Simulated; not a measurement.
# Ga8Se8, PBE: a self-consistent calculation at fixed positions

Program: an electronic-structure code (development build), plane waves with its own PAW datasets. The cell is strained, with displaced atoms. It was generated, and needn't be a real material.

## Input

Lengths are in Å, energies in eV and positions fractional. Keys for the starting density, mixing and convergence are left out.

```yaml
crystal:
  lattice:
    - [3.615549, -0.009873, 0.024837]
    - [-1.816324, 3.14898, -0.010778]
    - [0.211597, 0.016137, 30.992939]
  atoms:
    - { symbol: Ga, position: [0.041474, 0.08369, 0.036142] }
    - { symbol: Ga, position: [0.027357, 0.967849, 0.539651] }
    - { symbol: Se, position: [0.669854, 0.273735, 0.91867] }
    - { symbol: Se, position: [0.244517, 0.592848, 0.419435] }
    - { symbol: Ga, position: [0.324181, 0.647206, 0.217339] }
    - { symbol: Ga, position: [0.673594, 0.418278, 0.707006] }
    - { symbol: Ga, position: [0.325517, 0.653138, 0.284939] }
    - { symbol: Ga, position: [0.64987, 0.366105, 0.796992] }
    - { symbol: Ga, position: [0.967063, 0.008607, 0.957168] }
    - { symbol: Ga, position: [0.957141, 0.970412, 0.450446] }
    - { symbol: Se, position: [0.05994, 0.022964, 0.177257] }
    - { symbol: Se, position: [0.034613, 0.969594, 0.678636] }
    - { symbol: Se, position: [0.965444, 0.056181, 0.330345] }
    - { symbol: Se, position: [0.950208, 0.900959, 0.824904] }
    - { symbol: Se, position: [0.532322, 0.234888, 0.075904] }
    - { symbol: Se, position: [0.221051, 0.534215, 0.566076] }
kpoints:
  mp_grid: { grid: [6, 6, 1], shift: [0.5, 0.0, 0.5] }
magnetization:
  spin_polarized: false
scf:
  occupations: { method: fermi_dirac }
  lower_state_search: "off"
hamiltonian:
  pseudopotentials: { kind: paw }
  xc: pbe
basis:
  ecutwfc: 420
```

## Result

- Free energy: -74014.5110 eV per cell, -4625.9069 eV per atom (its zero depends on the PAW datasets)
- Energy extrapolated to zero smearing: -74014.4955 eV per cell
- Valence electrons: 232
- k-points at the start of the run: 18
- Spin: not polarised

Electrons near each atom are the smooth valence density's integral over a sphere (radii in Å: Ga 1.40, Se 1.40). The spheres may overlap, only waves up to 11 Å⁻¹ are summed, and the values aren't ionic charges.

| Atom | Electrons |
|---|---|
| Ga 1 | 12.51 |
| Ga 2 | 12.76 |
| Se 3 | 15.26 |
| Se 4 | 15.35 |
| Ga 5 | 12.50 |
| Ga 6 | 12.74 |
| Ga 7 | 12.39 |
| Ga 8 | 12.84 |
| Ga 9 | 12.35 |
| Ga 10 | 12.43 |
| Se 11 | 15.13 |
| Se 12 | 15.61 |
| Se 13 | 15.07 |
| Se 14 | 15.67 |
| Se 15 | 15.35 |
| Se 16 | 15.63 |

Long-wave Fourier components of the smooth valence density, as its integral over the cell times exp(-iG·r), in electrons:

| h k l | d, Å | Re | Im |
|---|---|---|---|
| 0 0 1 | 30.991 | -0.47 | -1.20 |
| 0 0 2 | 15.495 | -1.60 | 6.77 |
| 0 0 3 | 10.330 | -1.35 | 0.53 |
| 0 0 4 | 7.748 | 12.1 | 0.49 |
| 0 0 5 | 6.198 | 1.12 | -2.97 |
| 0 0 6 | 5.165 | -4.10 | -15.3 |
| 0 0 7 | 4.427 | 2.93 | 17.3 |
| 0 0 8 | 3.874 | -113 | -7.36 |
| 0 0 9 | 3.443 | 8.04 | -7.25 |
| 0 1 0 | 3.144 | 31.4 | -8.37 |
| 1 -1 0 | 3.142 | 43.5 | -2.08 |
| 1 -1 1 | 3.129 | 42.9 | -24.8 |
| 0 1 1 | 3.128 | 31.3 | -38.6 |
| 0 1 -1 | 3.128 | 1.97 | -28.3 |

This state isn't known to be the ground state.
